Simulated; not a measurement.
# LaP, a composed functional: a self-consistent calculation at fixed positions

Program: an electronic-structure code (development build), plane waves with its own PAW datasets. The cell is a known structure type with other elements put in, then strained and with its atoms displaced. It was generated, and needn't be a real material.

## Input

Lengths are in Å, energies in eV and positions fractional. Keys for the starting density, mixing and convergence are left out.

```yaml
crystal:
  lattice:
    - [-0.028884, 3.00986, 2.891757]
    - [2.884083, 0.01208, 2.850793]
    - [2.94853, 3.033342, -0.052366]
  atoms:
    - { symbol: La, position: [0.03786, 0.008903, 0.001782] }
    - { symbol: P, position: [0.505711, 0.573966, 0.460991] }
kpoints:
  mp_grid: { grid: [3, 4, 3], shift: [0, 0, 0] }
magnetization:
  spin_polarized: false
scf:
  occupations: { method: fermi_dirac }
hamiltonian:
  pseudopotentials: { kind: paw }
  xc:
    exchange: pbe
    correlation: pbe
    exx: { coeff: 0.386, omega: 0.11 }
basis:
  ecutwfc: 420
```

## Result

The hybrid ran on the mesh above. Its free energy and density were then corrected to a 5×5×5 mesh, by adding the change that a PBE run showed between the two meshes.

- Free energy: -7017.0108 eV per cell, -3508.5054 eV per atom (its zero depends on the PAW datasets)
- Valence electrons: 16
- k-points at the start of the run: 19
- Spin: not polarised

Electrons near each atom are the smooth valence density's integral over a sphere (radii in Å: La 1.40, P 1.39). The spheres may overlap, only waves up to 11 Å⁻¹ are summed, and the values aren't ionic charges.

| Atom | Electrons |
|---|---|
| La 1 | 8.18 |
| P 2 | 4.69 |

Long-wave Fourier components of the smooth valence density, as its integral over the cell times exp(-iG·r), in electrons:

| h k l | d, Å | Re | Im |
|---|---|---|---|
| 0 0 1 | 3.457 | 2.53 | -0.67 |
| 1 0 0 | 3.421 | 2.30 | -1.07 |
| 1 1 1 | 3.374 | 2.27 | -0.83 |
| 0 1 0 | 3.356 | 2.64 | 0.81 |
| 1 0 1 | 3.015 | 5.73 | -0.54 |
| 0 1 1 | 2.929 | 5.53 | -0.66 |
| 1 1 0 | 2.896 | 5.06 | -1.93 |
| 1 1 2 | 2.114 | 2.06 | -0.55 |
| 1 0 -1 | 2.093 | 1.98 | -0.48 |
| 0 1 -1 | 2.093 | 1.96 | -0.33 |
| 1 -1 0 | 2.089 | 1.99 | -0.14 |
| 2 1 1 | 2.085 | 1.76 | -0.97 |
| 1 2 1 | 2.027 | 1.61 | -0.71 |
| 1 0 2 | 1.820 | 0.92 | -0.27 |

This state isn't known to be the ground state.
